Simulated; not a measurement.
# Cd4Te4Ga3P3, PBE: a self-consistent calculation at fixed positions

Program: an electronic-structure code (development build), plane waves with its own PAW datasets. The cell is a stack of two films. It was generated, and needn't be a real material.

## Input

Lengths are in Å, energies in eV and positions fractional. Keys for the starting density, mixing and convergence are left out.

```yaml
crystal:
  lattice:
    - [4.041922, -0.011033, 0.015455]
    - [2.030516, -3.578609, -0.056537]
    - [0.094709, 0.454735, 25.268689]
  atoms:
    - { symbol: Cd, position: [0.128734, 0.611798, 0.127682] }
    - { symbol: Cd, position: [0.506332, 0.920405, 0.298252] }
    - { symbol: Cd, position: [0.794564, 0.270204, 0.465021] }
    - { symbol: Cd, position: [0.157838, 0.610731, 0.631785] }
    - { symbol: Te, position: [0.504646, 0.932112, 0.044271] }
    - { symbol: Te, position: [0.798692, 0.287787, 0.212134] }
    - { symbol: Te, position: [0.135033, 0.620746, 0.383761] }
    - { symbol: Te, position: [0.506535, 0.916058, 0.541668] }
    - { symbol: Ga, position: [0.17015, 0.624839, 0.715889] }
    - { symbol: Ga, position: [0.509336, 0.930934, 0.820573] }
    - { symbol: Ga, position: [0.85158, 0.264613, 0.926317] }
    - { symbol: P, position: [0.476785, 0.969186, 0.742505] }
    - { symbol: P, position: [0.84381, 0.28691, 0.851634] }
    - { symbol: P, position: [0.186376, 0.588423, 0.95275] }
kpoints:
  mp_grid: { grid: [5, 5, 1], shift: [0.5, 0.0, 0.0] }
magnetization:
  spin_polarized: false
scf:
  occupations: { method: fermi_dirac }
  lower_state_search: "off"
hamiltonian:
  pseudopotentials: { kind: paw }
  xc: pbe
basis:
  ecutwfc: 420
```

## Result

- Free energy: -74551.2176 eV per cell, -5325.0870 eV per atom (its zero depends on the PAW datasets)
- Energy extrapolated to zero smearing: -74551.1148 eV per cell
- Valence electrons: 198
- k-points at the start of the run: 13
- Spin: not polarised

Electrons near each atom are the smooth valence density's integral over a sphere (radii in Å: Cd 1.40, Te 1.40, Ga 1.40, P 1.39). The spheres may overlap, only waves up to 11 Å⁻¹ are summed, and the values aren't ionic charges.

| Atom | Electrons |
|---|---|
| Cd 1 | 18.54 |
| Cd 2 | 18.52 |
| Cd 3 | 18.59 |
| Cd 4 | 18.89 |
| Te 5 | 13.92 |
| Te 6 | 14.01 |
| Te 7 | 14.03 |
| Te 8 | 14.06 |
| Ga 9 | 12.47 |
| Ga 10 | 12.50 |
| Ga 11 | 12.68 |
| P 12 | 4.92 |
| P 13 | 5.07 |
| P 14 | 4.36 |

Long-wave Fourier components of the smooth valence density, as its integral over the cell times exp(-iG·r), in electrons:

| h k l | d, Å | Re | Im |
|---|---|---|---|
| 0 0 1 | 25.256 | -11.3 | -8.82 |
| 0 0 2 | 12.628 | -0.25 | -5.69 |
| 0 0 3 | 8.419 | -3.81 | -2.54 |
| 0 0 4 | 6.314 | -6.17 | 1.98 |
| 0 0 5 | 5.051 | -13.4 | -5.92 |
| 0 0 6 | 4.209 | 2.22 | 14.1 |
| 0 0 7 | 3.608 | -3.90 | -2.27 |
| 0 1 0 | 3.571 | -2.06 | 19.0 |
| 0 1 -1 | 3.554 | 12.5 | -2.51 |
| 1 1 0 | 3.526 | -7.88 | 12.1 |
| 0 1 1 | 3.519 | -1.53 | -7.87 |
| 1 0 0 | 3.509 | -2.72 | -6.03 |
| 1 1 -1 | 3.498 | 1.36 | -8.10 |
| 1 0 1 | 3.487 | 12.7 | 4.91 |

This state isn't known to be the ground state.
